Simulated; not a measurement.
# P2Al2B2, r2SCAN: a self-consistent calculation at fixed positions

Program: an electronic-structure code (development build), plane waves with its own PAW datasets. The cell is a known structure type with other elements put in, at an estimated volume. It was generated, and needn't be a real material.

## Input

Lengths are in Å, energies in eV and positions fractional. Keys for the starting density, mixing and convergence are left out.

```yaml
crystal:
  lattice:
    - [3.200922, 0.0, 0.0]
    - [1.600461, -6.951478, 0.0]
    - [0.0, 0.0, -3.101343]
  atoms:
    - { symbol: P, position: [0.91002, 0.17996, 0.75] }
    - { symbol: P, position: [0.08998, 0.82004, 0.25] }
    - { symbol: Al, position: [0.30058, 0.39884, 0.25] }
    - { symbol: Al, position: [0.69942, 0.60116, 0.75] }
    - { symbol: B, position: [0.4645, 0.071, 0.25] }
    - { symbol: B, position: [0.5355, 0.929, 0.75] }
kpoints:
  mp_grid: { grid: [6, 3, 6], shift: [0.0, 0.0, 0.0] }
magnetization:
  spin_polarized: false
scf:
  occupations: { method: fermi_dirac }
  lower_state_search: "off"
hamiltonian:
  pseudopotentials: { kind: paw }
  xc: r2scan
basis:
  ecutwfc: 500
```

## Result

- Free energy: -2907.8029 eV per cell, -484.6338 eV per atom (its zero depends on the PAW datasets)
- Energy extrapolated to zero smearing: -2907.7605 eV per cell
- Valence electrons: 22
- k-points at the start of the run: 40
- Spin: not polarised

Electrons near each atom are the smooth valence density's integral over a sphere (radii in Å: P 1.39, Al 1.40, B 1.15). The spheres may overlap, only waves up to 11 Å⁻¹ are summed, and the values aren't ionic charges.

| Atom | Electrons |
|---|---|
| P 1 | 4.72 |
| P 2 | 4.72 |
| Al 3 | 2.37 |
| Al 4 | 2.37 |
| B 5 | 3.00 |
| B 6 | 3.00 |

Long-wave Fourier components of the smooth valence density, as its integral over the cell times exp(-iG·r), in electrons:

| h k l | d, Å | Re | Im |
|---|---|---|---|
| 0 1 0 | 6.952 | 4.52 | 0.00 |
| 0 2 0 | 3.476 | -0.39 | 0.00 |
| 0 1 1 | 2.832 | 1.25 | 0.00 |
| 0 1 -1 | 2.832 | -1.25 | 0.00 |
| 1 2 0 | 2.634 | -1.72 | 0.00 |
| 1 -1 0 | 2.634 | -1.72 | 0.00 |
| 0 3 0 | 2.317 | -1.19 | 0.00 |
| 0 2 1 | 2.314 | -0.08 | 0.00 |
| 0 2 -1 | 2.314 | 0.08 | 0.00 |
| 1 0 1 | 2.199 | -0.78 | 0.00 |
| 1 0 -1 | 2.199 | 0.78 | 0.00 |
| 1 1 1 | 2.199 | 0.77 | 0.00 |
| 1 1 -1 | 2.199 | -0.77 | 0.00 |
| 1 3 0 | 2.099 | -1.11 | 0.00 |

This state isn't known to be the ground state.
